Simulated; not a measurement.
# GdTlY, r2SCAN: a self-consistent calculation at fixed positions

Program: an electronic-structure code (development build), plane waves with its own PAW datasets. The cell is a known structure type with other elements put in, then strained and with its atoms displaced. It was generated, and needn't be a real material.

## Input

Lengths are in Å, energies in eV and positions fractional. Keys for the starting density, mixing and convergence are left out.

```yaml
crystal:
  lattice:
    - [0.006421, 3.563135, 3.587374]
    - [3.649678, -0.028218, 3.622013]
    - [3.608628, 3.556724, 0.012833]
  atoms:
    - { symbol: Gd, position: [0.49207, 0.506775, 0.485967] }
    - { symbol: Tl, position: [0.008176, 0.004196, 0.986138] }
    - { symbol: "Y", position: [0.249012, 0.26386, 0.233875] }
kpoints:
  mp_grid: { grid: [4, 4, 4], shift: [0.5, 0.5, 0.0] }
magnetization:
  spin_polarized: false
scf:
  occupations: { method: fermi_dirac, width: 0.0127 }
  lower_state_search: standard
hamiltonian:
  pseudopotentials: { kind: paw }
  xc: r2scan
basis:
  ecutwfc: 500
```

## Result

- Free energy: -24656.1426 eV per cell, -8218.7142 eV per atom (its zero depends on the PAW datasets)
- Energy extrapolated to zero smearing: -24656.1426 eV per cell
- Valence electrons: 42
- k-points at the start of the run: 32
- Spin: not polarised

Electrons near each atom are the smooth valence density's integral over a sphere (radii in Å: Gd 1.40, Tl 1.40, Y 1.40). The spheres may overlap, only waves up to 11 Å⁻¹ are summed, and the values aren't ionic charges.

| Atom | Electrons |
|---|---|
| Gd 1 | 15.92 |
| Tl 2 | 11.47 |
| Y 3 | 9.00 |

Long-wave Fourier components of the smooth valence density, as its integral over the cell times exp(-iG·r), in electrons:

| h k l | d, Å | Re | Im |
|---|---|---|---|
| 0 1 0 | 4.196 | -4.45 | -6.72 |
| 1 1 1 | 4.152 | -3.92 | 5.82 |
| 1 0 0 | 4.143 | -3.78 | -8.12 |
| 0 0 1 | 4.133 | -3.12 | -7.28 |
| 0 1 1 | 3.626 | 14.1 | 0.97 |
| 1 1 0 | 3.598 | 14.0 | -0.05 |
| 1 0 1 | 3.574 | 13.8 | 1.27 |
| 1 2 1 | 2.571 | 19.1 | 0.11 |
| 1 -1 0 | 2.557 | 19.0 | 1.10 |
| 0 1 -1 | 2.543 | 18.7 | -2.60 |
| 1 0 -1 | 2.537 | 18.8 | -1.51 |
| 1 1 2 | 2.533 | 18.6 | 2.70 |
| 2 1 1 | 2.528 | 18.7 | 1.20 |
| 0 2 1 | 2.197 | -3.10 | 3.49 |

This state isn't known to be the ground state.
